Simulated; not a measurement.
# Sb6Ti4Cu2, r2SCAN: a self-consistent calculation at fixed positions

Program: an electronic-structure code (development build), plane waves with its own PAW datasets. The cell is a slab in vacuum. It was generated, and needn't be a real material.

## Input

Lengths are in Å, energies in eV and positions fractional. Keys for the starting density, mixing and convergence are left out.

```yaml
crystal:
  lattice:
    - [3.855331, 0.0, 0.0]
    - [0.207934, 11.530472, 0.0]
    - [0.0, 0.0, 21.44790338]
  atoms:
    - { symbol: Sb, position: [0.975244, 0.728509, 0.43585285] }
    - { symbol: Sb, position: [0.978829, 0.96519, 0.56539501] }
    - { symbol: Sb, position: [0.506751, 0.490653, 0.43133718] }
    - { symbol: Sb, position: [0.497457, 0.72513, 0.56407015] }
    - { symbol: Ti, position: [0.974599, 0.313578, 0.39630913] }
    - { symbol: Ti, position: [0.006775, 0.536003, 0.52795925] }
    - { symbol: Ti, position: [0.50156, 0.908655, 0.47312016] }
    - { symbol: Ti, position: [0.516813, 0.129793, 0.60369087] }
    - { symbol: Sb, position: [0.502096, 0.169053, 0.4662951] }
    - { symbol: Sb, position: [0.496948, 0.397421, 0.60301297] }
    - { symbol: Cu, position: [0.997904, 0.050047, 0.39891417] }
    - { symbol: Cu, position: [0.994927, 0.278996, 0.53079736] }
kpoints:
  mp_grid: { grid: [5, 2, 1], shift: [0.5, 0.5, 0.0] }
magnetization:
  spin_polarized: false
scf:
  occupations: { method: methfessel_paxton, width: 0.2775 }
  lower_state_search: "off"
hamiltonian:
  pseudopotentials: { kind: paw }
  xc: r2scan
efield:
  axis: 3
  dipole_correction: true
basis:
  ecutwfc: 500
```

## Result

- Free energy: -62270.3459 eV per cell, -5189.1955 eV per atom (its zero depends on the PAW datasets)
- Energy extrapolated to zero smearing: -62270.3504 eV per cell
- Valence electrons: 176
- k-points at the start of the run: 5
- Spin: not polarised

Electrons near each atom are the smooth valence density's integral over a sphere (radii in Å: Sb 1.40, Ti 1.40, Cu 1.40). The spheres may overlap, only waves up to 11 Å⁻¹ are summed, and the values aren't ionic charges.

| Atom | Electrons |
|---|---|
| Sb 1 | 13.03 |
| Sb 2 | 13.20 |
| Sb 3 | 13.14 |
| Sb 4 | 13.02 |
| Ti 5 | 10.54 |
| Ti 6 | 10.62 |
| Ti 7 | 10.66 |
| Ti 8 | 10.53 |
| Sb 9 | 13.18 |
| Sb 10 | 13.04 |
| Cu 11 | 18.23 |
| Cu 12 | 18.46 |

Long-wave Fourier components of the smooth valence density, as its integral over the cell times exp(-iG·r), in electrons:

| h k l | d, Å | Re | Im |
|---|---|---|---|
| 0 0 1 | 21.448 | -157 | -1.94 |
| 0 1 0 | 11.530 | 7.10 | -24.5 |
| 0 0 2 | 10.724 | 106 | 3.09 |
| 0 1 1 | 10.156 | -5.36 | 15.5 |
| 0 1 -1 | 10.156 | -6.16 | 24.0 |
| 0 1 2 | 7.853 | 1.45 | -1.69 |
| 0 1 -2 | 7.853 | 2.97 | -14.7 |
| 0 0 3 | 7.149 | -43.6 | -2.68 |
| 0 1 3 | 6.076 | 3.47 | -9.56 |
| 0 1 -3 | 6.076 | 0.94 | 2.00 |
| 0 2 0 | 5.765 | 0.20 | -0.94 |
| 0 2 1 | 5.568 | -3.93 | -3.09 |
| 0 2 -1 | 5.568 | 7.31 | 4.74 |
| 0 0 4 | 5.362 | -9.61 | 0.20 |

This state isn't known to be the ground state.
